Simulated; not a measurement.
# CmO2, PBE +U: a self-consistent calculation at fixed positions

Program: an electronic-structure code (development build), plane waves with its own PAW datasets. The cell is a known structure type with other elements put in, at an estimated volume. It was generated, and needn't be a real material.

## Input

Lengths are in Å, energies in eV and positions fractional. Keys for the starting density, mixing and convergence are left out.

```yaml
crystal:
  lattice:
    - [0.0, 2.70868345, 2.70868345]
    - [2.70868345, 0.0, 2.70868345]
    - [2.70868345, 2.70868345, 0.0]
  atoms:
    - { symbol: Cm, position: [0.0, 0.0, 0.0], spin: 7.0 }
    - { symbol: O, position: [0.25, 0.25, 0.25] }
    - { symbol: O, position: [0.75, 0.75, 0.75] }
kpoints:
  mp_grid: { grid: [6, 6, 6], shift: [0.0, 0.0, 0.0] }
magnetization:
  spin_polarized: true
scf:
  occupations: { method: fermi_dirac }
hamiltonian:
  pseudopotentials: { kind: paw }
  xc: pbe
  hubbard:
    sites: [{ species: Cm, l: f, u_eff: 4.47 }]
    projectors: all-electron-ortho-atomic
basis:
  ecutwfc: 420
```

## Result

- Free energy: -17331.4605 eV per cell, -5777.1535 eV per atom (its zero depends on the PAW datasets)
- Energy extrapolated to zero smearing: -17331.4270 eV per cell
- Valence electrons: 30
- k-points at the start of the run: 16
- Spin: collinear
- Total spin moment of the cell: about 6.0 μB

Electrons near each atom are the smooth valence density's integral over a sphere (radii in Å: Cm 1.40, O 0.95). The spheres may overlap, only waves up to 11 Å⁻¹ are summed, and the values aren't ionic charges. The spin moments are the program's own, from other spheres that don't overlap.

| Atom | Electrons | Spin moment, μB |
|---|---|---|
| Cm 1 | 15.47 | 6.17 |
| O 2 | 5.67 | -0.34 |
| O 3 | 5.67 | -0.34 |

Eigenvalues of the Hubbard occupation matrices (spin up; spin down):

- Cm 1 5f: 0.85 0.98 0.98 0.98 1.00 1.00 1.00; 0.02 0.02 0.02 0.02 0.02 0.02 0.07

Long-wave Fourier components of the smooth valence density, as its integral over the cell times exp(-iG·r), in electrons:

| h k l | d, Å | Re | Im |
|---|---|---|---|
| 0 0 1 | 3.128 | 9.99 | 0.00 |
| 0 1 0 | 3.128 | 9.99 | 0.00 |
| 1 0 0 | 3.128 | 9.99 | 0.00 |
| 1 1 1 | 3.128 | 9.99 | 0.00 |
| 0 1 1 | 2.709 | 0.14 | 0.00 |
| 1 0 1 | 2.709 | 0.14 | 0.00 |
| 1 1 0 | 2.709 | 0.14 | 0.00 |
| 0 1 -1 | 1.915 | 10.7 | 0.00 |
| 1 0 -1 | 1.915 | 10.7 | 0.00 |
| 1 1 2 | 1.915 | 10.7 | 0.00 |
| 1 -1 0 | 1.915 | 10.7 | 0.00 |
| 1 2 1 | 1.915 | 10.7 | 0.00 |
| 2 1 1 | 1.915 | 10.7 | 0.00 |
| 1 1 -1 | 1.633 | 3.45 | 0.00 |

This state isn't known to be the ground state. An open f shell has many self-consistent states, and a run often ends in a higher one.
